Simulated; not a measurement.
# NaTbS2, LDA with spin-orbit coupling: a self-consistent calculation at fixed positions

Program: an electronic-structure code (development build), plane waves with its own PAW datasets. The cell is a known structure type with other elements put in, then strained and with its atoms displaced. It was generated, and needn't be a real material.

## Input

Lengths are in Å, energies in eV and positions fractional. Keys for the starting density, mixing and convergence are left out.

```yaml
crystal:
  lattice:
    - [3.873739, 0.008745, 0.008242]
    - [-1.929296, 3.36364, 0.033302]
    - [-1.919507, 1.196091, 6.954735]
  atoms:
    - { symbol: Na, position: [0.988805, 0.987634, 0.999311] }
    - { symbol: Tb, position: [0.509778, 0.530423, 0.482755], spin: 6, spin_axis: [1.0, 0.00226, 0.00213] }
    - { symbol: S, position: [0.284115, 0.829569, 0.711117] }
    - { symbol: S, position: [0.76613, 0.212986, 0.307979] }
kpoints:
  mp_grid: { grid: [5, 5, 3], shift: [0.0, 0.0, 0.5] }
magnetization:
  noncollinear: true
  spin_orbit: true
scf:
  occupations: { method: gaussian, width: 0.2764 }
hamiltonian:
  pseudopotentials: { kind: paw_fr }
  xc: lda
basis:
  ecutwfc: 420
```

## Result

- Free energy: -12956.9871 eV per cell, -3239.2468 eV per atom (its zero depends on the PAW datasets)
- Energy extrapolated to zero smearing: -12956.8757 eV per cell
- Valence electrons: 40
- k-points at the start of the run: 75
- Spin: spinor wavefunctions
- Total spin moment of the cell: about (-0.1, 5.1, -3.0) μB

Electrons near each atom are the smooth valence density's integral over a sphere (radii in Å: Na 1.40, Tb 1.40, S 1.32). The spheres may overlap, only waves up to 11 Å⁻¹ are summed, and the values aren't ionic charges. The spin moments are the program's own, under a smooth weight round each atom that overlaps its neighbours', so an atom can show some of a neighbour's spin and they needn't add up to the total.

| Atom | Electrons | Spin moment (x, y, z), μB |
|---|---|---|
| Na 1 | 8.21 | 0.00, 0.00, 0.00 |
| Tb 2 | 16.97 | -0.05, 4.83, -2.80 |
| S 3 | 5.36 | 0.00, 0.04, -0.02 |
| S 4 | 5.53 | 0.00, 0.05, -0.03 |

Long-wave Fourier components of the smooth valence density, as its integral over the cell times exp(-iG·r), in electrons:

| h k l | d, Å | Re | Im |
|---|---|---|---|
| 0 0 1 | 6.945 | -11.7 | -1.53 |
| 0 0 2 | 3.473 | 14.0 | 3.50 |
| 1 0 0 | 3.329 | -5.85 | 1.32 |
| 1 -1 -1 | 3.313 | -5.50 | -0.36 |
| 0 1 0 | 3.313 | -2.99 | 2.58 |
| 0 1 1 | 3.225 | 13.0 | 0.72 |
| 1 0 -1 | 3.188 | 13.2 | -1.05 |
| 1 -1 0 | 3.183 | 13.1 | 1.66 |
| 1 0 1 | 2.845 | 22.2 | -0.02 |
| 1 -1 -2 | 2.828 | 22.0 | -0.62 |
| 0 1 -1 | 2.800 | 20.4 | -2.98 |
| 0 1 2 | 2.648 | -3.13 | 0.04 |
| 1 -1 1 | 2.602 | -1.38 | -2.62 |
| 1 0 -2 | 2.599 | -1.12 | 3.09 |

This state isn't known to be the ground state. An open f shell has many self-consistent states, and a run often ends in a higher one.
